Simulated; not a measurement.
# Pb2O8Tb2, a composed functional: a self-consistent calculation at fixed positions

Program: an electronic-structure code (development build), plane waves with its own PAW datasets. The cell is a known structure type with other elements put in, then strained and with its atoms displaced. It was generated, and needn't be a real material.

## Input

Lengths are in Å, energies in eV and positions fractional. Keys for the starting density, mixing and convergence are left out.

```yaml
crystal:
  lattice:
    - [-3.729874, 3.716753, 3.33263]
    - [3.553158, -3.62902, 3.035961]
    - [3.66662, 3.565766, -3.234208]
  atoms:
    - { symbol: Pb, position: [0.505445, 0.503759, 0.997319] }
    - { symbol: Pb, position: [0.244996, 0.75833, 0.497524] }
    - { symbol: O, position: [0.515502, 0.331527, 0.180796] }
    - { symbol: O, position: [0.078389, 0.39881, 0.32087] }
    - { symbol: O, position: [0.149915, 0.330559, 0.817288] }
    - { symbol: O, position: [0.077989, 0.76122, 0.68207] }
    - { symbol: O, position: [0.241832, 0.933102, 0.323981] }
    - { symbol: O, position: [0.667532, 0.490585, 0.816842] }
    - { symbol: O, position: [0.601696, 0.910402, 0.679027] }
    - { symbol: O, position: [0.669152, 0.852447, 0.174623] }
    - { symbol: Tb, position: [0.998319, 0.993708, 0.007499], spin: 6.0 }
    - { symbol: Tb, position: [0.752945, 0.246936, 0.501119], spin: -6.0 }
kpoints:
  mp_grid: { grid: [4, 4, 4], shift: [0.0, 0.0, 0.5] }
magnetization:
  spin_polarized: true
scf:
  occupations: { method: fermi_dirac, width: 0.0612 }
hamiltonian:
  pseudopotentials: { kind: paw }
  xc: { exchange: { rpw86: 0.26, pbe: 0.74 }, correlation: pbe }
basis:
  ecutwfc: 420
```

## Result

- Free energy: -48310.3058 eV per cell, -4025.8588 eV per atom (its zero depends on the PAW datasets)
- Energy extrapolated to zero smearing: -48310.2655 eV per cell
- Valence electrons: 114
- k-points at the start of the run: 32
- Spin: collinear
- Total spin moment of the cell: about 0.1 μB

Electrons near each atom are the smooth valence density's integral over a sphere (radii in Å: Pb 1.40, O 0.95, Tb 1.40). The spheres may overlap, only waves up to 11 Å⁻¹ are summed, and the values aren't ionic charges. The spin moments are the program's own, from other spheres that don't overlap.

| Atom | Electrons | Spin moment, μB |
|---|---|---|
| Pb 1 | 15.22 | -0.02 |
| Pb 2 | 14.98 | 0.02 |
| O 3 | 5.91 | -0.05 |
| O 4 | 5.95 | 0.06 |
| O 5 | 5.86 | -0.06 |
| O 6 | 5.88 | 0.04 |
| O 7 | 6.00 | 0.05 |
| O 8 | 5.94 | -0.02 |
| O 9 | 5.83 | 0.04 |
| O 10 | 6.03 | -0.04 |
| Tb 11 | 16.60 | 6.12 |
| Tb 12 | 16.57 | -6.12 |

Long-wave Fourier components of the smooth valence density, as its integral over the cell times exp(-iG·r), in electrons:

| h k l | d, Å | Re | Im |
|---|---|---|---|
| 1 -1 0 | 5.165 | 0.71 | -0.87 |
| 0 0 1 | 5.082 | -0.19 | -0.32 |
| 1 0 -1 | 4.905 | 1.99 | -1.00 |
| 1 0 0 | 4.854 | 3.09 | 3.34 |
| 0 1 -1 | 4.728 | 2.32 | 4.87 |
| 0 1 0 | 4.645 | 3.43 | -1.89 |
| 1 -1 1 | 3.640 | 49.8 | -0.07 |
| 1 -1 -1 | 3.605 | 50.2 | 0.02 |
| 1 1 -1 | 3.180 | 0.22 | 1.08 |
| 2 -1 -1 | 2.970 | -1.82 | -2.25 |
| 2 -1 0 | 2.968 | -5.33 | 3.45 |
| 1 0 -2 | 2.909 | -4.17 | -1.98 |
| 0 1 -2 | 2.880 | -2.52 | 5.41 |
| 1 0 1 | 2.877 | -3.97 | 3.37 |

This state isn't known to be the ground state. An open f shell has many self-consistent states, and a run often ends in a higher one.
